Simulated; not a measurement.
# YGe2Rh2, a composed functional: a self-consistent calculation at fixed positions

Program: an electronic-structure code (development build), plane waves with its own PAW datasets. The cell is disordered. It was generated, and needn't be a real material.

## Input

Lengths are in Å, energies in eV and positions fractional. Keys for the starting density, mixing and convergence are left out.

```yaml
crystal:
  lattice:
    - [4.70192, 0.212076, 1.175796]
    - [0.104139, 4.173396, 0.01195]
    - [-0.426714, 0.03123, 4.798718]
  atoms:
    - { symbol: "Y", position: [0.796408, 0.164256, 0.185617] }
    - { symbol: Ge, position: [0.222222, 0.46451, 0.366212] }
    - { symbol: Ge, position: [0.927954, 0.689558, 0.769385] }
    - { symbol: Rh, position: [0.337323, 0.865319, 0.997321] }
    - { symbol: Rh, position: [0.522585, 0.358718, 0.722288] }
kpoints:
  mp_grid: { grid: [4, 4, 4], shift: [0.0, 0.0, 0.0] }
magnetization:
  spin_polarized: false
scf:
  occupations: { method: fermi_dirac, width: 0.1459 }
  lower_state_search: "off"
hamiltonian:
  pseudopotentials: { kind: paw }
  xc:
    exchange: { pbe: { weight: 1.0, kappa: 0.66, mu: 0.1745 } }
    correlation: lyp
basis:
  ecutwfc: 420
```

## Result

- Free energy: -25091.1682 eV per cell, -5018.2336 eV per atom (its zero depends on the PAW datasets)
- Energy extrapolated to zero smearing: -25091.0426 eV per cell
- Valence electrons: 73
- k-points at the start of the run: 36
- Spin: not polarised

Electrons near each atom are the smooth valence density's integral over a sphere (radii in Å: Y 1.40, Ge 1.40, Rh 1.40). The spheres may overlap, only waves up to 11 Å⁻¹ are summed, and the values aren't ionic charges.

| Atom | Electrons |
|---|---|
| Y 1 | 9.06 |
| Ge 2 | 13.19 |
| Ge 3 | 13.09 |
| Rh 4 | 16.37 |
| Rh 5 | 16.42 |

Long-wave Fourier components of the smooth valence density, as its integral over the cell times exp(-iG·r), in electrons:

| h k l | d, Å | Re | Im |
|---|---|---|---|
| 1 0 0 | 4.781 | -6.28 | -8.99 |
| 0 0 1 | 4.759 | 8.20 | 9.77 |
| 0 1 0 | 4.165 | -11.1 | 1.46 |
| 1 0 1 | 3.671 | -12.1 | -6.49 |
| 1 1 0 | 3.252 | 6.02 | 14.3 |
| 0 1 -1 | 3.140 | 22.6 | 16.5 |
| 1 0 -1 | 3.137 | 4.93 | 4.20 |
| 0 1 1 | 3.128 | 8.98 | 4.77 |
| 1 -1 0 | 3.039 | -7.50 | -7.31 |
| 1 1 1 | 2.824 | -0.22 | -16.5 |
| 1 -1 1 | 2.688 | 15.2 | 1.97 |
| 1 1 -1 | 2.565 | 9.56 | -13.1 |
| 1 -1 -1 | 2.451 | -35.5 | -12.9 |
| 2 0 0 | 2.390 | -1.61 | 10.9 |

This state isn't known to be the ground state.
